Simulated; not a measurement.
# Cr4S2O10, PBE +U: a self-consistent calculation at fixed positions

Program: an electronic-structure code (development build), plane waves with its own PAW datasets. The cell is a known structure type with other elements put in, then strained and with its atoms displaced. It was generated, and needn't be a real material.

## Input

Lengths are in Å, energies in eV and positions fractional. Keys for the starting density, mixing and convergence are left out.

```yaml
crystal:
  lattice:
    - [4.745607, 3.139308, 0.087171]
    - [4.6832, -3.046768, 0.056539]
    - [-0.732528, -3.130236, -6.4996]
  atoms:
    - { symbol: Cr, position: [0.486389, 0.002967, 0.99406], spin: 3.0 }
    - { symbol: Cr, position: [0.008084, 0.490889, 0.001098], spin: 3.0 }
    - { symbol: Cr, position: [0.851454, 0.071927, 0.782839], spin: -3.0 }
    - { symbol: Cr, position: [0.136062, 0.929339, 0.216204], spin: 3.0 }
    - { symbol: S, position: [0.284125, 0.603356, 0.68584] }
    - { symbol: S, position: [0.706546, 0.402, 0.313985] }
    - { symbol: O, position: [0.479559, 0.702767, 0.776899] }
    - { symbol: O, position: [0.521066, 0.286565, 0.226978] }
    - { symbol: O, position: [0.839409, 0.297241, 0.540918] }
    - { symbol: O, position: [0.162763, 0.706509, 0.460632] }
    - { symbol: O, position: [0.127758, 0.151322, 0.97568] }
    - { symbol: O, position: [0.865532, 0.850841, 0.018035] }
    - { symbol: O, position: [0.431035, 0.307271, 0.754334] }
    - { symbol: O, position: [0.940708, 0.32046, 0.245986] }
    - { symbol: O, position: [0.576764, 0.692996, 0.25151] }
    - { symbol: O, position: [0.058524, 0.667371, 0.75206] }
kpoints:
  mp_grid: { grid: [4, 4, 3], shift: [0.0, 0.0, 0.0] }
magnetization:
  spin_polarized: true
scf:
  occupations: { method: fermi_dirac }
hamiltonian:
  pseudopotentials: { kind: paw }
  xc: pbe
  hubbard:
    sites: [{ species: Cr, l: d, u_eff: 6.03 }]
    projectors: all-electron-ortho-atomic
basis:
  ecutwfc: 420
```

## Result

- Free energy: -20976.2195 eV per cell, -1311.0137 eV per atom (its zero depends on the PAW datasets)
- Energy extrapolated to zero smearing: -20976.2195 eV per cell
- Valence electrons: 128
- k-points at the start of the run: 26
- Spin: collinear
- Total spin moment of the cell: about 8.0 μB

Electrons near each atom are the smooth valence density's integral over a sphere (radii in Å: Cr 1.40, S 1.32, O 0.95). The spheres may overlap, only waves up to 11 Å⁻¹ are summed, and the values aren't ionic charges. The spin moments are the program's own, from other spheres that don't overlap.

| Atom | Electrons | Spin moment, μB |
|---|---|---|
| Cr 1 | 13.83 | 2.87 |
| Cr 2 | 13.93 | 2.83 |
| Cr 3 | 13.72 | -2.95 |
| Cr 4 | 13.70 | 3.01 |
| S 5 | 10.81 | 0.00 |
| S 6 | 10.54 | 0.01 |
| O 7 | 5.99 | 0.01 |
| O 8 | 5.96 | 0.02 |
| O 9 | 6.01 | 0.00 |
| O 10 | 6.04 | 0.00 |
| O 11 | 6.00 | -0.01 |
| O 12 | 5.95 | 0.00 |
| O 13 | 6.09 | -0.01 |
| O 14 | 6.00 | 0.00 |
| O 15 | 6.09 | 0.00 |
| O 16 | 6.05 | -0.01 |

Long-wave Fourier components of the smooth valence density, as its integral over the cell times exp(-iG·r), in electrons:

| h k l | d, Å | Re | Im |
|---|---|---|---|
| 0 0 1 | 6.473 | 29.0 | 0.65 |
| 1 0 -1 | 4.961 | 5.83 | -0.43 |
| 0 1 0 | 4.857 | 6.33 | -1.16 |
| 1 0 0 | 4.707 | 15.4 | -0.64 |
| 1 1 0 | 4.679 | 10.5 | -0.09 |
| 0 1 1 | 4.664 | 15.1 | -1.18 |
| 1 1 -1 | 4.034 | -6.94 | 0.03 |
| 1 1 1 | 3.589 | -45.6 | -1.07 |
| 1 0 -2 | 3.453 | 13.0 | -0.20 |
| 0 1 -1 | 3.399 | 13.1 | -0.86 |
| 0 0 2 | 3.236 | -12.0 | 1.21 |
| 0 1 2 | 3.206 | 0.09 | 0.47 |
| 1 0 1 | 3.204 | 0.66 | -1.92 |
| 1 -1 -1 | 3.092 | 19.9 | 1.54 |

This state isn't known to be the ground state.
